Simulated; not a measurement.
# DyRu2Ge2, PBE +U: a self-consistent calculation at fixed positions

Program: an electronic-structure code (development build), plane waves with its own PAW datasets. The cell is a known structure type with other elements put in, then strained and with its atoms displaced. It was generated, and needn't be a real material.

## Input

Lengths are in Å, energies in eV and positions fractional. Keys for the starting density, mixing and convergence are left out.

```yaml
crystal:
  lattice:
    - [-0.069962, 4.224528, -0.005852]
    - [4.12979, -0.069962, -0.018525]
    - [2.050991, 2.08394, -4.780818]
  atoms:
    - { symbol: Dy, position: [0.02514, 0.987175, 0.004296], spin: 5.0 }
    - { symbol: Ru, position: [0.763641, 0.266682, 0.501099], spin: 2.0 }
    - { symbol: Ru, position: [0.239322, 0.724815, 0.497713], spin: 2.0 }
    - { symbol: Ge, position: [0.362196, 0.394057, 0.295605] }
    - { symbol: Ge, position: [0.6549, 0.651473, 0.693248] }
kpoints:
  mp_grid: { grid: [5, 5, 4], shift: [0.0, 0.5, 0.5] }
magnetization:
  spin_polarized: true
scf:
  occupations: { method: cold, width: 0.0955 }
hamiltonian:
  pseudopotentials: { kind: paw }
  xc: pbe
  hubbard:
    projectors: all-electron-ortho-atomic
    sites: [{ species: Dy, l: f, u_eff: 4.73 }]
basis:
  ecutwfc: 420
```

## Result

- Free energy: -30952.7044 eV per cell, -6190.5409 eV per atom (its zero depends on the PAW datasets)
- Energy extrapolated to zero smearing: -30952.7050 eV per cell
- Valence electrons: 80
- k-points at the start of the run: 50
- Spin: collinear
- Total spin moment of the cell: about 5.0 μB

Electrons near each atom are the smooth valence density's integral over a sphere (radii in Å: Dy 1.40, Ru 1.40, Ge 1.40). The spheres may overlap, only waves up to 11 Å⁻¹ are summed, and the values aren't ionic charges. The spin moments are the program's own, from other spheres that don't overlap.

| Atom | Electrons | Spin moment, μB |
|---|---|---|
| Dy 1 | 17.71 | 5.03 |
| Ru 2 | 15.76 | -0.02 |
| Ru 3 | 15.92 | -0.01 |
| Ge 4 | 14.14 | 0.00 |
| Ge 5 | 13.97 | 0.00 |

Eigenvalues of the Hubbard occupation matrices (spin up; spin down):

- Dy 1 4f: 1.00 1.00 1.00 1.00 1.00 1.00 1.00; 0.00 0.01 0.01 0.01 0.02 1.00 1.00

Long-wave Fourier components of the smooth valence density, as the integral over the cell of the density times exp(-iG·r), in electrons:

| h k l | d, Å | Re | Im |
|---|---|---|---|
| 0 0 1 | 4.769 | -17.4 | -0.80 |
| 1 0 1 | 3.865 | -0.06 | -2.45 |
| 1 0 0 | 3.857 | 2.93 | -1.61 |
| 0 1 1 | 3.801 | 7.65 | 1.98 |
| 0 1 0 | 3.776 | -3.56 | 3.23 |
| 1 -1 0 | 3.003 | 11.8 | -0.52 |
| 1 1 1 | 2.904 | 12.2 | -4.72 |
| 1 -1 -1 | 2.546 | 19.6 | -3.37 |
| 1 0 2 | 2.543 | 29.1 | -2.03 |
| 1 0 -1 | 2.536 | 26.2 | -2.85 |
| 1 -1 1 | 2.536 | 23.1 | -3.84 |
| 0 1 2 | 2.530 | 25.5 | -1.06 |
| 0 1 -1 | 2.508 | 28.1 | -1.58 |
| 1 1 2 | 2.489 | 18.1 | 0.04 |

This state isn't known to be the ground state. An open f shell has many self-consistent states, and a run often ends in a higher one.
